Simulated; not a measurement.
# Bi4N8, PBE: a self-consistent calculation at fixed positions

Program: an electronic-structure code (development build), plane waves with its own PAW datasets. The cell is a known structure type with other elements put in, at an estimated volume. It was generated, and needn't be a real material.

## Input

Lengths are in Å, energies in eV and positions fractional. Keys for the starting density, mixing and convergence are left out.

```yaml
crystal:
  lattice:
    - [4.22735, 0.0, 0.0]
    - [0.0, 7.470798, 0.0]
    - [-2.112672, 0.0, 5.36883]
  atoms:
    - { symbol: Bi, position: [0.3549, 0.34041, 0.19965] }
    - { symbol: Bi, position: [0.6451, 0.84041, 0.30035] }
    - { symbol: Bi, position: [0.6451, 0.65959, 0.80035] }
    - { symbol: Bi, position: [0.3549, 0.15959, 0.69965] }
    - { symbol: "N", position: [0.194, 0.038, 0.0311] }
    - { symbol: "N", position: [0.806, 0.538, 0.4689] }
    - { symbol: "N", position: [0.806, 0.962, 0.9689] }
    - { symbol: "N", position: [0.194, 0.462, 0.5311] }
    - { symbol: "N", position: [0.259, 0.6381, 0.024] }
    - { symbol: "N", position: [0.741, 0.1381, 0.476] }
    - { symbol: "N", position: [0.741, 0.3619, 0.976] }
    - { symbol: "N", position: [0.259, 0.8619, 0.524] }
kpoints:
  mp_grid: { grid: [5, 3, 4], shift: [0.0, 0.5, 0.0] }
magnetization:
  spin_polarized: false
scf:
  occupations: { method: fermi_dirac }
  lower_state_search: "off"
hamiltonian:
  pseudopotentials: { kind: paw }
  xc: pbe
basis:
  ecutwfc: 420
```

## Result

- Free energy: -52640.0646 eV per cell, -4386.6720 eV per atom (its zero depends on the PAW datasets)
- Energy extrapolated to zero smearing: -52639.9325 eV per cell
- Valence electrons: 100
- k-points at the start of the run: 22
- Spin: not polarised

Electrons near each atom are the smooth valence density's integral over a sphere (radii in Å: Bi 1.40, N 1.02). The spheres may overlap, only waves up to 11 Å⁻¹ are summed, and the values aren't ionic charges.

| Atom | Electrons |
|---|---|
| Bi 1 | 12.75 |
| Bi 2 | 12.75 |
| Bi 3 | 12.75 |
| Bi 4 | 12.75 |
| N 5 | 4.63 |
| N 6 | 4.63 |
| N 7 | 4.63 |
| N 8 | 4.63 |
| N 9 | 4.60 |
| N 10 | 4.60 |
| N 11 | 4.60 |
| N 12 | 4.60 |

Long-wave Fourier components of the smooth valence density, as its integral over the cell times exp(-iG·r), in electrons:

| h k l | d, Å | Re | Im |
|---|---|---|---|
| 0 1 1 | 4.360 | -2.14 | 0.00 |
| 0 1 -1 | 4.360 | -2.14 | 0.00 |
| 1 0 0 | 3.934 | -19.8 | 0.00 |
| 0 2 0 | 3.735 | -5.00 | 0.00 |
| 1 1 0 | 3.481 | -15.7 | 0.00 |
| 1 -1 0 | 3.481 | 15.7 | 0.00 |
| 1 1 -1 | 3.480 | -4.40 | 0.00 |
| 1 -1 -1 | 3.480 | -4.40 | 0.00 |
| 0 2 1 | 3.066 | 24.4 | 0.00 |
| 0 2 -1 | 3.066 | -24.4 | 0.00 |
| 1 0 -2 | 2.731 | 38.3 | 0.00 |
| 1 2 0 | 2.709 | 10.7 | 0.00 |
| 1 -2 0 | 2.709 | 10.7 | 0.00 |
| 1 2 -1 | 2.709 | 4.02 | 0.00 |

This state isn't known to be the ground state.
